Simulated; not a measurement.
# C2Ag2Se2F2, a composed functional +U: a self-consistent calculation at fixed positions

Program: an electronic-structure code (development build), plane waves with its own PAW datasets. The cell is a known structure type with other elements put in, at an estimated volume. It was generated, and needn't be a real material.

## Input

Lengths are in Å, energies in eV and positions fractional. Keys for the starting density, mixing and convergence are left out.

```yaml
crystal:
  lattice:
    - [3.658832, 0.0, 0.0]
    - [0.0, 3.658832, 0.0]
    - [0.0, 0.0, 8.118926]
  atoms:
    - { symbol: C, position: [0.25, 0.25, 0.34758] }
    - { symbol: C, position: [0.75, 0.75, 0.65242] }
    - { symbol: Ag, position: [0.75, 0.25, 0.0] }
    - { symbol: Ag, position: [0.25, 0.75, 0.0] }
    - { symbol: Se, position: [0.75, 0.75, 0.1968] }
    - { symbol: Se, position: [0.25, 0.25, 0.8032] }
    - { symbol: F, position: [0.75, 0.25, 0.5] }
    - { symbol: F, position: [0.25, 0.75, 0.5] }
kpoints:
  mp_grid: { grid: [5, 5, 3], shift: [0.5, 0.5, 0.0] }
magnetization:
  spin_polarized: false
scf:
  occupations: { method: fermi_dirac }
  lower_state_search: "off"
hamiltonian:
  pseudopotentials: { kind: paw }
  xc: { exchange: { rpbe: 0.35, pbe: 0.65 }, correlation: lda }
  hubbard:
    projectors: all-electron-ortho-atomic
    sites: [{ species: Ag, l: d, u_eff: 4.45 }]
basis:
  ecutwfc: 420
```

## Result

- Free energy: -28441.6190 eV per cell, -3555.2024 eV per atom (its zero depends on the PAW datasets)
- Energy extrapolated to zero smearing: -28441.5776 eV per cell
- Valence electrons: 92
- k-points at the start of the run: 12
- Spin: not polarised

Electrons near each atom are the smooth valence density's integral over a sphere (radii in Å: C 1.06, Ag 1.40, Se 1.40, F 0.96). The spheres may overlap, only waves up to 11 Å⁻¹ are summed, and the values aren't ionic charges.

| Atom | Electrons |
|---|---|
| C 1 | 2.86 |
| C 2 | 2.86 |
| Ag 3 | 18.78 |
| Ag 4 | 18.78 |
| Se 5 | 15.28 |
| Se 6 | 15.28 |
| F 7 | 6.55 |
| F 8 | 6.55 |

Eigenvalues of the Hubbard occupation matrices (for one spin):

- Ag 3 4d: 0.97 0.97 0.98 0.99 0.99
- Ag 4 4d: 0.97 0.97 0.98 0.99 0.99

Long-wave Fourier components of the smooth valence density, as its integral over the cell times exp(-iG·r), in electrons:

| h k l | d, Å | Re | Im |
|---|---|---|---|
| 0 0 1 | 8.119 | 27.7 | 0.00 |
| 0 0 2 | 4.059 | 20.4 | 0.00 |
| 0 1 1 | 3.336 | 18.1 | 0.00 |
| 0 1 -1 | 3.336 | -18.1 | 0.00 |
| 1 0 1 | 3.336 | 18.1 | 0.00 |
| 1 0 -1 | 3.336 | -18.1 | 0.00 |
| 0 1 2 | 2.718 | 16.0 | 0.00 |
| 0 1 -2 | 2.718 | -16.0 | 0.00 |
| 1 0 2 | 2.718 | 16.0 | 0.00 |
| 1 0 -2 | 2.718 | -16.0 | 0.00 |
| 0 0 3 | 2.706 | -0.42 | 0.00 |
| 1 1 0 | 2.587 | 9.47 | 0.00 |
| 1 -1 0 | 2.587 | -9.47 | 0.00 |
| 1 1 1 | 2.465 | 7.40 | 0.00 |

This state isn't known to be the ground state.
